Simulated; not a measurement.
# Ba2Te2AsSn, r2SCAN: a self-consistent calculation at fixed positions

Program: an electronic-structure code (development build), plane waves with its own PAW datasets. The cell is a crystal's, with a point defect. It was generated, and needn't be a real material.

## Input

Lengths are in Å, energies in eV and positions fractional. Keys for the starting density, mixing and convergence are left out.

```yaml
crystal:
  lattice:
    - [4.842319, -0.073437, -0.049608]
    - [-0.073437, 4.804746, -0.005336]
    - [-0.081569, -0.008773, 8.027696]
  atoms:
    - { symbol: Ba, position: [0.249589, 0.259171, 0.201418] }
    - { symbol: Ba, position: [0.730675, 0.762814, 0.793702] }
    - { symbol: Te, position: [0.752179, 0.264705, 0.992579] }
    - { symbol: Te, position: [0.252806, 0.749684, 0.990941] }
    - { symbol: As, position: [0.244976, 0.251783, 0.646161] }
    - { symbol: Sn, position: [0.763738, 0.750352, 0.349864] }
kpoints:
  mp_grid: { grid: [4, 4, 3], shift: [0.0, 0.5, 0.0] }
magnetization:
  spin_polarized: false
scf:
  occupations: { method: gaussian, width: 0.0637 }
  lower_state_search: "off"
hamiltonian:
  pseudopotentials: { kind: paw }
  xc: r2scan
basis:
  ecutwfc: 500
```

## Result

- Free energy: -36820.6093 eV per cell, -6136.7682 eV per atom (its zero depends on the PAW datasets)
- Energy extrapolated to zero smearing: -36820.6045 eV per cell
- Valence electrons: 81
- k-points at the start of the run: 24
- Spin: not polarised

Electrons near each atom are the smooth valence density's integral over a sphere (radii in Å: Ba 1.40, Te 1.40, As 1.40, Sn 1.40). The spheres may overlap, only waves up to 11 Å⁻¹ are summed, and the values aren't ionic charges.

| Atom | Electrons |
|---|---|
| Ba 1 | 7.61 |
| Ba 2 | 7.63 |
| Te 3 | 14.40 |
| Te 4 | 14.40 |
| As 5 | 13.69 |
| Sn 6 | 12.00 |

Long-wave Fourier components of the smooth valence density, as its integral over the cell times exp(-iG·r), in electrons:

| h k l | d, Å | Re | Im |
|---|---|---|---|
| 0 0 1 | 8.026 | 18.1 | 2.53 |
| 1 0 0 | 4.840 | 0.56 | -1.88 |
| 0 1 0 | 4.803 | -1.17 | -1.76 |
| 1 0 -1 | 4.183 | -8.36 | 2.29 |
| 0 1 -1 | 4.126 | -8.20 | 0.70 |
| 0 1 1 | 4.117 | 6.18 | 1.79 |
| 1 0 1 | 4.108 | 6.47 | 0.17 |
| 0 0 2 | 4.013 | 8.30 | 0.15 |
| 1 -1 0 | 3.462 | 7.31 | 0.21 |
| 1 1 0 | 3.358 | -7.02 | -0.65 |
| 1 -1 -1 | 3.194 | -27.5 | -0.51 |
| 1 -1 1 | 3.165 | -30.1 | 0.22 |
| 1 0 -2 | 3.121 | 21.7 | -0.11 |
| 1 1 -1 | 3.116 | 27.2 | -1.02 |

This state isn't known to be the ground state.
